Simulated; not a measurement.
# Ir2B2Cd, a composed functional: a self-consistent calculation at fixed positions

Program: an electronic-structure code (development build), plane waves with its own PAW datasets. The cell is a known structure type with other elements put in, then strained and with its atoms displaced. It was generated, and needn't be a real material.

## Input

Lengths are in Å, energies in eV and positions fractional. Keys for the starting density, mixing and convergence are left out.

```yaml
crystal:
  lattice:
    - [-0.002103, 3.157498, -0.071196]
    - [3.2147, -0.002103, 0.008091]
    - [1.589067, 1.72932, -6.687942]
  atoms:
    - { symbol: Ir, position: [0.40942, 0.331468, 0.275806] }
    - { symbol: Ir, position: [0.668181, 0.638957, 0.7164] }
    - { symbol: B, position: [0.742047, 0.220202, 0.503347] }
    - { symbol: B, position: [0.281281, 0.742105, 0.544919] }
    - { symbol: Cd, position: [0.975384, 0.963004, 0.016296] }
kpoints:
  mp_grid: { grid: [6, 6, 3], shift: [0.5, 0.0, 0.0] }
magnetization:
  spin_polarized: false
scf:
  occupations: { method: methfessel_paxton, width: 0.0677 }
  lower_state_search: "off"
hamiltonian:
  pseudopotentials: { kind: paw }
  xc:
    exchange: { pbe: { weight: 1.0, kappa: 1.142, mu: 0.2415 } }
    correlation: pbe
basis:
  ecutwfc: 420
```

## Result

- Free energy: -32548.4892 eV per cell, -6509.6978 eV per atom (its zero depends on the PAW datasets)
- Energy extrapolated to zero smearing: -32548.4891 eV per cell
- Valence electrons: 60
- k-points at the start of the run: 54
- Spin: not polarised

Electrons near each atom are the smooth valence density's integral over a sphere (radii in Å: Ir 1.40, B 1.15, Cd 1.40). The spheres may overlap, only waves up to 11 Å⁻¹ are summed, and the values aren't ionic charges.

| Atom | Electrons |
|---|---|
| Ir 1 | 16.05 |
| Ir 2 | 16.50 |
| B 3 | 3.09 |
| B 4 | 3.34 |
| Cd 5 | 18.90 |

Long-wave Fourier components of the smooth valence density, as its integral over the cell times exp(-iG·r), in electrons:

| h k l | d, Å | Re | Im |
|---|---|---|---|
| 0 0 1 | 6.651 | 7.49 | -1.26 |
| 0 0 2 | 3.326 | -3.36 | -4.88 |
| 0 1 0 | 3.128 | 1.98 | 2.15 |
| 0 1 1 | 3.121 | -1.29 | 0.09 |
| 1 0 1 | 3.102 | 2.73 | 3.14 |
| 1 0 0 | 3.039 | -0.32 | 5.52 |
| 1 0 2 | 2.628 | 26.7 | -3.31 |
| 0 1 -1 | 2.609 | 27.2 | 5.04 |
| 0 1 2 | 2.596 | 26.7 | 2.23 |
| 1 0 -1 | 2.517 | 24.5 | -0.66 |
| 1 -1 0 | 2.253 | 22.1 | -5.11 |
| 1 1 1 | 2.251 | 22.6 | 1.34 |
| 0 0 3 | 2.217 | 16.4 | -1.99 |
| 1 -1 1 | 2.158 | 6.84 | -0.86 |

This state isn't known to be the ground state.
